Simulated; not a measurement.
# Co2Mn2O6, revPBE: a self-consistent calculation at fixed positions

Program: an electronic-structure code (development build), plane waves with its own PAW datasets. The cell is a known structure type with other elements put in, at an estimated volume. It was generated, and needn't be a real material.

## Input

Lengths are in Å, energies in eV and positions fractional. Keys for the starting density, mixing and convergence are left out.

```yaml
crystal:
  lattice:
    - [4.97462804, 0.0, 0.0]
    - [-2.48731402, 4.30816038, 0.0]
    - [-2.48731402, 1.43605346, 4.59225084]
  atoms:
    - { symbol: Co, position: [0.35543, 0.64457, 0.06629] }
    - { symbol: Co, position: [0.64457, 0.35543, 0.93371] }
    - { symbol: Mn, position: [0.14643, 0.85357, 0.43929] }
    - { symbol: Mn, position: [0.85357, 0.14643, 0.56071] }
    - { symbol: O, position: [0.56215, 0.77853, 0.73494] }
    - { symbol: O, position: [0.22147, 0.04868, 0.73494] }
    - { symbol: O, position: [0.95132, 0.43785, 0.73494] }
    - { symbol: O, position: [0.43785, 0.22147, 0.26506] }
    - { symbol: O, position: [0.77853, 0.95132, 0.26506] }
    - { symbol: O, position: [0.04868, 0.56215, 0.26506] }
kpoints:
  mp_grid: { grid: [5, 5, 4], shift: [0.5, 0.5, 0.0] }
magnetization:
  spin_polarized: false
scf:
  occupations: { method: gaussian, width: 0.1824 }
  lower_state_search: "off"
hamiltonian:
  pseudopotentials: { kind: paw }
  xc: revpbe
basis:
  ecutwfc: 420
```

## Result

- Free energy: -21471.6214 eV per cell, -2147.1621 eV per atom (its zero depends on the PAW datasets)
- Energy extrapolated to zero smearing: -21471.5219 eV per cell
- Valence electrons: 100
- k-points at the start of the run: 51
- Spin: not polarised

Electrons near each atom are the smooth valence density's integral over a sphere (radii in Å: Co 1.39, Mn 1.40, O 0.95). The spheres may overlap, only waves up to 11 Å⁻¹ are summed, and the values aren't ionic charges.

| Atom | Electrons |
|---|---|
| Co 1 | 16.65 |
| Co 2 | 16.65 |
| Mn 3 | 15.79 |
| Mn 4 | 15.79 |
| O 5 | 5.67 |
| O 6 | 5.67 |
| O 7 | 5.67 |
| O 8 | 5.67 |
| O 9 | 5.67 |
| O 10 | 5.67 |

Long-wave Fourier components of the smooth valence density, as its integral over the cell times exp(-iG·r), in electrons:

| h k l | d, Å | Re | Im |
|---|---|---|---|
| 0 0 1 | 4.592 | 0.64 | 0.00 |
| 0 1 0 | 4.112 | -0.79 | 0.00 |
| 1 0 0 | 4.112 | -0.79 | 0.00 |
| 1 -1 -1 | 4.112 | -0.79 | 0.00 |
| 1 0 -1 | 3.653 | -15.7 | 0.00 |
| 0 1 1 | 3.653 | -15.7 | 0.00 |
| 1 -1 0 | 3.653 | -15.7 | 0.00 |
| 0 1 -1 | 2.690 | -34.9 | 0.00 |
| 1 0 1 | 2.690 | -34.9 | 0.00 |
| 1 -1 -2 | 2.690 | -34.9 | 0.00 |
| 1 1 0 | 2.487 | 29.7 | 0.00 |
| 1 -2 -1 | 2.487 | 29.7 | 0.00 |
| 2 -1 -1 | 2.487 | 29.7 | 0.00 |
| 0 1 2 | 2.321 | 0.67 | 0.00 |

This state isn't known to be the ground state.
